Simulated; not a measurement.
# Ca4As2, a composed functional: a self-consistent calculation at fixed positions

Program: an electronic-structure code (development build), plane waves with its own PAW datasets. The cell is a slab in vacuum. It was generated, and needn't be a real material.

## Input

Lengths are in Å, energies in eV and positions fractional. Keys for the starting density, mixing and convergence are left out.

```yaml
crystal:
  lattice:
    - [4.455488, 0.0, 0.0]
    - [-2.399747, 8.062531, 0.0]
    - [0.0, 0.0, 20.56071684]
  atoms:
    - { symbol: Ca, position: [0.014403, 0.110153, 0.54702229] }
    - { symbol: Ca, position: [0.522011, 0.022432, 0.44257825] }
    - { symbol: Ca, position: [0.747916, 0.439807, 0.51335737] }
    - { symbol: Ca, position: [0.375763, 0.80617, 0.58659029] }
    - { symbol: As, position: [0.908987, 0.790652, 0.46866276] }
    - { symbol: As, position: [0.136921, 0.269376, 0.41340971] }
kpoints:
  mp_grid: { grid: [4, 3, 1], shift: [0.0, 0.0, 0.0] }
magnetization:
  spin_polarized: false
scf:
  occupations: { method: fermi_dirac }
  lower_state_search: "off"
hamiltonian:
  pseudopotentials: { kind: paw }
  xc:
    exchange: { pbe: { weight: 1.0, kappa: 0.741, mu: 0.1794 } }
    correlation: pbe
efield:
  axis: 3
  dipole_correction: true
basis:
  ecutwfc: 420
```

## Result

- Free energy: -16893.7859 eV per cell, -2815.6310 eV per atom (its zero depends on the PAW datasets)
- Energy extrapolated to zero smearing: -16893.6781 eV per cell
- Valence electrons: 70
- k-points at the start of the run: 7
- Spin: not polarised

Electrons near each atom are the smooth valence density's integral over a sphere (radii in Å: Ca 1.40, As 1.40). The spheres may overlap, only waves up to 11 Å⁻¹ are summed, and the values aren't ionic charges.

| Atom | Electrons |
|---|---|
| Ca 1 | 8.50 |
| Ca 2 | 8.49 |
| Ca 3 | 8.35 |
| Ca 4 | 8.35 |
| As 5 | 13.96 |
| As 6 | 13.83 |

Long-wave Fourier components of the smooth valence density, as its integral over the cell times exp(-iG·r), in electrons:

| h k l | d, Å | Re | Im |
|---|---|---|---|
| 0 0 1 | 20.561 | -64.0 | -5.40 |
| 0 0 2 | 10.280 | 48.4 | 9.67 |
| 0 1 0 | 8.062 | 12.3 | -2.38 |
| 0 1 1 | 7.506 | -18.4 | 1.45 |
| 0 1 -1 | 7.506 | -3.85 | 1.29 |
| 0 0 3 | 6.854 | -28.2 | -11.8 |
| 0 1 2 | 6.344 | 19.0 | 1.58 |
| 0 1 -2 | 6.344 | -3.22 | 0.94 |
| 0 1 3 | 5.222 | -13.0 | -5.90 |
| 0 1 -3 | 5.222 | 6.23 | -3.10 |
| 0 0 4 | 5.140 | 9.06 | 11.5 |
| 0 1 4 | 4.334 | 1.80 | 10.1 |
| 0 1 -4 | 4.334 | -4.61 | 4.21 |
| 1 -1 0 | 4.317 | 7.11 | 1.03 |

This state isn't known to be the ground state.
